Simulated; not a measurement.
# PdCs2Cl6, PBE: a self-consistent calculation at fixed positions

Program: an electronic-structure code (development build), plane waves with its own PAW datasets. The cell is a known structure type with other elements put in, at an estimated volume. It was generated, and needn't be a real material.

## Input

Lengths are in Å, energies in eV and positions fractional. Keys for the starting density, mixing and convergence are left out.

```yaml
crystal:
  lattice:
    - [0.0, 4.781589, 4.781589]
    - [4.781589, 0.0, 4.781589]
    - [4.781589, 4.781589, 0.0]
  atoms:
    - { symbol: Pd, position: [0.0, 0.0, 0.0] }
    - { symbol: Cs, position: [0.25, 0.25, 0.25] }
    - { symbol: Cs, position: [0.75, 0.75, 0.75] }
    - { symbol: Cl, position: [0.75, 0.25, 0.25] }
    - { symbol: Cl, position: [0.25, 0.75, 0.25] }
    - { symbol: Cl, position: [0.25, 0.75, 0.75] }
    - { symbol: Cl, position: [0.75, 0.25, 0.75] }
    - { symbol: Cl, position: [0.25, 0.25, 0.75] }
    - { symbol: Cl, position: [0.75, 0.75, 0.25] }
kpoints:
  mp_grid: { grid: [3, 3, 3], shift: [0.0, 0.0, 0.0] }
magnetization:
  spin_polarized: false
scf:
  occupations: { method: fermi_dirac }
  lower_state_search: "off"
hamiltonian:
  pseudopotentials: { kind: paw }
  xc: pbe
basis:
  ecutwfc: 420
```

## Result

- Free energy: -24801.1066 eV per cell, -2755.6785 eV per atom (its zero depends on the PAW datasets)
- Energy extrapolated to zero smearing: -24801.1018 eV per cell
- Valence electrons: 78
- k-points at the start of the run: 4
- Spin: not polarised

Electrons near each atom are the smooth valence density's integral over a sphere (radii in Å: Pd 1.40, Cs 1.40, Cl 1.28). The spheres may overlap, only waves up to 11 Å⁻¹ are summed, and the values aren't ionic charges.

| Atom | Electrons |
|---|---|
| Pd 1 | 17.29 |
| Cs 2 | 6.74 |
| Cs 3 | 6.74 |
| Cl 4 | 6.19 |
| Cl 5 | 6.19 |
| Cl 6 | 6.19 |
| Cl 7 | 6.19 |
| Cl 8 | 6.19 |
| Cl 9 | 6.19 |

Long-wave Fourier components of the smooth valence density, as its integral over the cell times exp(-iG·r), in electrons:

| h k l | d, Å | Re | Im |
|---|---|---|---|
| 0 0 1 | 5.521 | 15.5 | 0.00 |
| 0 1 0 | 5.521 | 15.5 | 0.00 |
| 1 0 0 | 5.521 | 15.5 | 0.00 |
| 1 1 1 | 5.521 | 15.5 | 0.00 |
| 0 1 1 | 4.782 | 14.0 | 0.00 |
| 1 0 1 | 4.782 | 14.0 | 0.00 |
| 1 1 0 | 4.782 | 14.0 | 0.00 |
| 0 1 -1 | 3.381 | 11.6 | 0.00 |
| 1 0 -1 | 3.381 | 11.6 | 0.00 |
| 1 1 2 | 3.381 | 11.6 | 0.00 |
| 1 2 1 | 3.381 | 11.6 | 0.00 |
| 1 -1 0 | 3.381 | 11.6 | 0.00 |
| 2 1 1 | 3.381 | 11.6 | 0.00 |
| 0 1 2 | 2.883 | 11.1 | 0.00 |

This state isn't known to be the ground state.
